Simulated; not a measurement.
# TmCu5, PBE: a self-consistent calculation at fixed positions

Program: an electronic-structure code (development build), plane waves with its own PAW datasets. The cell is strained, with displaced atoms. It was generated, and needn't be a real material.

## Input

Lengths are in Å, energies in eV and positions fractional. Keys for the starting density, mixing and convergence are left out.

```yaml
crystal:
  lattice:
    - [-0.072053, 3.506336, 3.225078]
    - [3.321108, -0.030247, 3.183272]
    - [3.422024, 3.565445, -0.131163]
  atoms:
    - { symbol: Tm, position: [0.987097, 0.995946, 0.00811], spin: 2.0 }
    - { symbol: Cu, position: [0.62628, 0.611717, 0.633022], spin: 1.0 }
    - { symbol: Cu, position: [0.127365, 0.618112, 0.632386], spin: 1.0 }
    - { symbol: Cu, position: [0.618816, 0.626709, 0.116785], spin: 1.0 }
    - { symbol: Cu, position: [0.643699, 0.108405, 0.623208], spin: 1.0 }
    - { symbol: Cu, position: [0.260745, 0.250568, 0.251912], spin: 1.0 }
kpoints:
  mp_grid: { grid: [5, 5, 5], shift: [0.5, 0.5, 0.0] }
magnetization:
  spin_polarized: true
scf:
  occupations: { method: fermi_dirac, width: 0.0444 }
hamiltonian:
  pseudopotentials: { kind: paw }
  xc: pbe
basis:
  ecutwfc: 420
```

## Result

- Free energy: -46037.6554 eV per cell, -7672.9426 eV per atom (its zero depends on the PAW datasets)
- Energy extrapolated to zero smearing: -46037.6155 eV per cell
- Valence electrons: 118
- k-points at the start of the run: 63
- Spin: collinear
- Total spin moment of the cell: about 1.5 μB

Electrons near each atom are the smooth valence density's integral over a sphere (radii in Å: Tm 1.40, Cu 1.40). The spheres may overlap, only waves up to 11 Å⁻¹ are summed, and the values aren't ionic charges. The spin moments are the program's own, from other spheres that don't overlap.

| Atom | Electrons | Spin moment, μB |
|---|---|---|
| Tm 1 | 21.04 | 1.48 |
| Cu 2 | 18.98 | 0.00 |
| Cu 3 | 18.95 | 0.00 |
| Cu 4 | 18.96 | 0.00 |
| Cu 5 | 18.95 | 0.00 |
| Cu 6 | 18.47 | 0.00 |

Long-wave Fourier components of the smooth valence density, as its integral over the cell times exp(-iG·r), in electrons:

| h k l | d, Å | Re | Im |
|---|---|---|---|
| 0 0 1 | 4.045 | -3.40 | 7.38 |
| 1 0 0 | 3.954 | -5.04 | 8.92 |
| 0 1 0 | 3.882 | -5.02 | 6.98 |
| 1 1 1 | 3.835 | -3.09 | -6.03 |
| 1 0 1 | 3.550 | -1.40 | 1.78 |
| 0 1 1 | 3.404 | -0.48 | -0.30 |
| 1 1 0 | 3.266 | 2.62 | 2.88 |
| 1 1 2 | 2.466 | 27.0 | -3.30 |
| 1 -1 0 | 2.448 | 27.0 | 3.01 |
| 0 1 -1 | 2.435 | 26.6 | 3.66 |
| 1 0 -1 | 2.420 | 26.4 | -0.29 |
| 2 1 1 | 2.373 | 25.8 | 0.09 |
| 1 2 1 | 2.298 | 25.7 | -1.49 |
| 1 0 2 | 2.147 | 29.8 | 28.8 |

This state isn't known to be the ground state. An open f shell has many self-consistent states, and a run often ends in a higher one.
